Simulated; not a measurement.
# Y2O2Cl2, r2SCAN: a self-consistent calculation at fixed positions

Program: an electronic-structure code (development build), plane waves with its own PAW datasets. The cell is strained, with displaced atoms. It was generated, and needn't be a real material.

## Input

Lengths are in Å, energies in eV and positions fractional. Keys for the starting density, mixing and convergence are left out.

```yaml
crystal:
  lattice:
    - [3.84595, -0.002548, 0.002268]
    - [-0.002548, 3.834564, 0.000756]
    - [0.003834, 0.001278, 6.48639]
  atoms:
    - { symbol: "Y", position: [0.997541, 0.521351, 0.18267] }
    - { symbol: "Y", position: [0.506048, 3.7e-05, 0.812901] }
    - { symbol: O, position: [0.026401, 0.006274, 0.998006] }
    - { symbol: O, position: [0.5128, 0.500055, 0.99644] }
    - { symbol: Cl, position: [0.003107, 0.485694, 0.642391] }
    - { symbol: Cl, position: [0.509963, 0.994915, 0.364313] }
kpoints:
  mp_grid: { grid: [5, 5, 3], shift: [0.5, 0.0, 0.0] }
magnetization:
  spin_polarized: false
scf:
  occupations: { method: gaussian, width: 0.0423 }
  lower_state_search: "off"
hamiltonian:
  pseudopotentials: { kind: paw }
  xc: r2scan
basis:
  ecutwfc: 500
```

## Result

- Free energy: -11038.6606 eV per cell, -1839.7768 eV per atom (its zero depends on the PAW datasets)
- Energy extrapolated to zero smearing: -11038.6606 eV per cell
- Valence electrons: 48
- k-points at the start of the run: 38
- Spin: not polarised

Electrons near each atom are the smooth valence density's integral over a sphere (radii in Å: Y 1.40, O 0.95, Cl 1.28). The spheres may overlap, only waves up to 11 Å⁻¹ are summed, and the values aren't ionic charges.

| Atom | Electrons |
|---|---|
| Y 1 | 8.93 |
| Y 2 | 8.95 |
| O 3 | 5.80 |
| O 4 | 5.79 |
| Cl 5 | 6.34 |
| Cl 6 | 6.33 |

Long-wave Fourier components of the smooth valence density, as the integral over the cell of the density times exp(-iG·r), in electrons:

| h k l | d, Å | Re | Im |
|---|---|---|---|
| 0 0 1 | 6.486 | 11.0 | 0.47 |
| 1 0 0 | 3.846 | -0.05 | 0.12 |
| 0 1 0 | 3.835 | 0.07 | 0.42 |
| 1 0 1 | 3.310 | 0.35 | -4.96 |
| 1 0 -1 | 3.306 | 0.09 | 4.13 |
| 0 1 1 | 3.301 | 0.84 | 4.68 |
| 0 1 -1 | 3.300 | -1.36 | -4.13 |
| 0 0 2 | 3.243 | 0.60 | 0.17 |
| 1 -1 0 | 2.717 | -6.78 | -0.78 |
| 1 1 0 | 2.714 | -6.86 | -0.61 |
| 1 -1 1 | 2.507 | 7.29 | -1.40 |
| 1 -1 -1 | 2.506 | 8.77 | -1.36 |
| 1 1 1 | 2.504 | 8.50 | -0.82 |
| 1 1 -1 | 2.502 | 7.45 | -0.81 |

This state isn't known to be the ground state.
